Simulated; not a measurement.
# BeSe, r2SCAN: a self-consistent calculation at fixed positions

Program: an electronic-structure code (development build), plane waves with its own PAW datasets. The cell is a known structure type with other elements put in, at an estimated volume. It was generated, and needn't be a real material.

## Input

Lengths are in Å, energies in eV and positions fractional. Keys for the starting density, mixing and convergence are left out.

```yaml
crystal:
  lattice:
    - [0.0, 2.566185, 2.566185]
    - [2.566185, 0.0, 2.566185]
    - [2.566185, 2.566185, 0.0]
  atoms:
    - { symbol: Be, position: [0.0, 0.0, 0.0] }
    - { symbol: Se, position: [0.25, 0.25, 0.25] }
kpoints:
  mp_grid: { grid: [6, 6, 6], shift: [0.0, 0.0, 0.0] }
magnetization:
  spin_polarized: false
scf:
  occupations: { method: fermi_dirac }
  lower_state_search: "off"
hamiltonian:
  pseudopotentials: { kind: paw }
  xc: r2scan
basis:
  ecutwfc: 500
```

## Result

- Free energy: -5573.3343 eV per cell, -2786.6672 eV per atom (its zero depends on the PAW datasets)
- Energy extrapolated to zero smearing: -5573.3343 eV per cell
- Valence electrons: 18
- k-points at the start of the run: 16
- Spin: not polarised

Electrons near each atom are the smooth valence density's integral over a sphere (radii in Å: Be 1.31, Se 1.40). The spheres may overlap, only waves up to 11 Å⁻¹ are summed, and the values aren't ionic charges.

| Atom | Electrons |
|---|---|
| Be 1 | 2.15 |
| Se 2 | 15.32 |

Long-wave Fourier components of the smooth valence density, as its integral over the cell times exp(-iG·r), in electrons:

| h k l | d, Å | Re | Im |
|---|---|---|---|
| 0 0 1 | 2.963 | 0.52 | -10.9 |
| 0 1 0 | 2.963 | 0.52 | -10.9 |
| 1 0 0 | 2.963 | 0.52 | -10.9 |
| 1 1 1 | 2.963 | 0.52 | 10.9 |
| 0 1 1 | 2.566 | -9.46 | 0.00 |
| 1 0 1 | 2.566 | -9.46 | 0.00 |
| 1 1 0 | 2.566 | -9.46 | 0.00 |
| 0 1 -1 | 1.815 | 6.98 | 0.00 |
| 1 0 -1 | 1.815 | 6.98 | 0.00 |
| 1 1 2 | 1.815 | 6.98 | 0.00 |
| 1 -1 0 | 1.815 | 6.98 | 0.00 |
| 1 2 1 | 1.815 | 6.98 | 0.00 |
| 2 1 1 | 1.815 | 6.98 | 0.00 |
| 0 1 2 | 1.548 | -0.11 | 5.77 |

This state isn't known to be the ground state.
